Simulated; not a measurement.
# Au2Rb2Se2, r2SCAN: a self-consistent calculation at fixed positions

Program: an electronic-structure code (development build), plane waves with its own PAW datasets. The cell is a known structure type with other elements put in, at an estimated volume, with no exact symmetry. It was generated, and needn't be a real material.

## Input

Lengths are in Å, energies in eV and positions fractional. Keys for the starting density, mixing and convergence are left out.

```yaml
crystal:
  lattice:
    - [3.54769389, 4.07353642, 0.00064167]
    - [3.47913271, -4.01773011, 0.05397498]
    - [-0.05431042, 0.0431683, -6.86662219]
  atoms:
    - { symbol: Au, position: [0.004825, 0.99363, 0.993938] }
    - { symbol: Au, position: [0.980443, 0.001604, 0.494967] }
    - { symbol: Rb, position: [0.354072, 0.628878, 0.752953] }
    - { symbol: Rb, position: [0.629842, 0.368924, 0.234476] }
    - { symbol: Se, position: [0.815864, 0.208659, 0.757945] }
    - { symbol: Se, position: [0.19742, 0.797093, 0.236181] }
kpoints:
  mp_grid: { grid: [4, 4, 3], shift: [0.5, 0.5, 0.5] }
magnetization:
  spin_polarized: false
scf:
  occupations: { method: fermi_dirac }
  lower_state_search: "off"
hamiltonian:
  pseudopotentials: { kind: paw }
  xc: r2scan
basis:
  ecutwfc: 500
```

## Result

- Free energy: -43844.0929 eV per cell, -7307.3488 eV per atom (its zero depends on the PAW datasets)
- Energy extrapolated to zero smearing: -43844.0929 eV per cell
- Valence electrons: 88
- k-points at the start of the run: 24
- Spin: not polarised

Electrons near each atom are the smooth valence density's integral over a sphere (radii in Å: Au 1.40, Rb 1.40, Se 1.40). The spheres may overlap, only waves up to 11 Å⁻¹ are summed, and the values aren't ionic charges.

| Atom | Electrons |
|---|---|
| Au 1 | 18.08 |
| Au 2 | 17.96 |
| Rb 3 | 7.46 |
| Rb 4 | 7.45 |
| Se 5 | 15.35 |
| Se 6 | 15.29 |

Long-wave Fourier components of the smooth valence density, as the integral over the cell of the density times exp(-iG·r), in electrons:

| h k l | d, Å | Re | Im |
|---|---|---|---|
| 0 0 1 | 6.865 | 2.89 | 0.17 |
| 1 0 0 | 5.348 | 33.8 | 0.62 |
| 0 1 0 | 5.261 | 30.8 | 0.28 |
| 1 0 -1 | 4.226 | 15.6 | -3.96 |
| 0 1 -1 | 4.218 | -16.5 | 1.28 |
| 1 0 1 | 4.212 | -15.0 | -0.86 |
| 0 1 1 | 4.136 | 16.5 | 0.43 |
| 1 -1 0 | 4.045 | 6.87 | 1.33 |
| 1 1 0 | 3.513 | 59.7 | 0.78 |
| 1 -1 1 | 3.505 | -25.3 | -3.34 |
| 1 -1 -1 | 3.465 | 22.6 | -3.28 |
| 0 0 2 | 3.433 | -7.17 | 0.20 |
| 1 1 -1 | 3.147 | 0.41 | -1.27 |
| 1 1 1 | 3.107 | 3.77 | -1.28 |

This state isn't known to be the ground state.
